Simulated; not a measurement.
# Rh2P2O4H4, r2SCAN: a self-consistent calculation at fixed positions

Program: an electronic-structure code (development build), plane waves with its own PAW datasets. The cell is a known structure type with other elements put in, then strained and with its atoms displaced. It was generated, and needn't be a real material.

## Input

Lengths are in Å, energies in eV and positions fractional. Keys for the starting density, mixing and convergence are left out.

```yaml
crystal:
  lattice:
    - [5.5057, 0.147248, 0.030049]
    - [0.085165, 3.226515, -0.030811]
    - [-1.606773, -0.09805, 5.587769]
  atoms:
    - { symbol: Rh, position: [0.287634, 0.250824, 0.114544] }
    - { symbol: Rh, position: [0.715353, 0.753104, 0.887715] }
    - { symbol: P, position: [0.227746, 0.744936, 0.4199] }
    - { symbol: P, position: [0.774228, 0.246479, 0.56909] }
    - { symbol: O, position: [0.108503, 0.751278, 0.911353] }
    - { symbol: O, position: [0.896917, 0.251972, 0.098088] }
    - { symbol: H, position: [0.132384, 0.759701, 0.770577] }
    - { symbol: H, position: [0.869962, 0.246073, 0.236585] }
    - { symbol: O, position: [0.546667, 0.744369, 0.164584] }
    - { symbol: O, position: [0.451389, 0.239148, 0.841491] }
    - { symbol: H, position: [0.650122, 0.75081, 0.301047] }
    - { symbol: H, position: [0.341131, 0.249592, 0.700927] }
kpoints:
  mp_grid: { grid: [4, 6, 3], shift: [0.0, 0.0, 0.5] }
magnetization:
  spin_polarized: false
scf:
  occupations: { method: fermi_dirac }
  lower_state_search: "off"
hamiltonian:
  pseudopotentials: { kind: paw }
  xc: r2scan
basis:
  ecutwfc: 500
```

## Result

- Free energy: -16674.7575 eV per cell, -1389.5631 eV per atom (its zero depends on the PAW datasets)
- Energy extrapolated to zero smearing: -16674.6642 eV per cell
- Valence electrons: 72
- k-points at the start of the run: 38
- Spin: not polarised

Electrons near each atom are the smooth valence density's integral over a sphere (radii in Å: Rh 1.40, P 1.39, O 0.95, H 0.66). The spheres may overlap, only waves up to 11 Å⁻¹ are summed, and the values aren't ionic charges.

| Atom | Electrons |
|---|---|
| Rh 1 | 16.64 |
| Rh 2 | 16.53 |
| P 3 | 4.34 |
| P 4 | 4.30 |
| O 5 | 6.02 |
| O 6 | 6.01 |
| H 7 | 1.39 |
| H 8 | 1.42 |
| O 9 | 6.04 |
| O 10 | 6.01 |
| H 11 | 1.48 |
| H 12 | 1.35 |

Long-wave Fourier components of the smooth valence density, as its integral over the cell times exp(-iG·r), in electrons:

| h k l | d, Å | Re | Im |
|---|---|---|---|
| 0 0 1 | 5.596 | 30.1 | -0.76 |
| 1 0 0 | 5.295 | -7.08 | -0.17 |
| 1 0 -1 | 4.501 | 8.25 | -0.30 |
| 1 0 1 | 3.413 | -12.2 | -0.17 |
| 0 1 0 | 3.223 | 0.31 | 0.00 |
| 0 1 -1 | 2.817 | 9.68 | -0.46 |
| 1 1 0 | 2.811 | -14.2 | 0.15 |
| 1 0 -2 | 2.807 | 15.8 | 0.22 |
| 0 0 2 | 2.798 | 2.17 | 0.08 |
| 0 1 1 | 2.769 | -9.20 | 0.79 |
| 1 -1 0 | 2.699 | 13.6 | 0.11 |
| 1 1 -1 | 2.691 | -4.90 | 0.72 |
| 2 0 -1 | 2.691 | -11.4 | 0.40 |
| 2 0 0 | 2.648 | -11.2 | 0.35 |

This state isn't known to be the ground state.
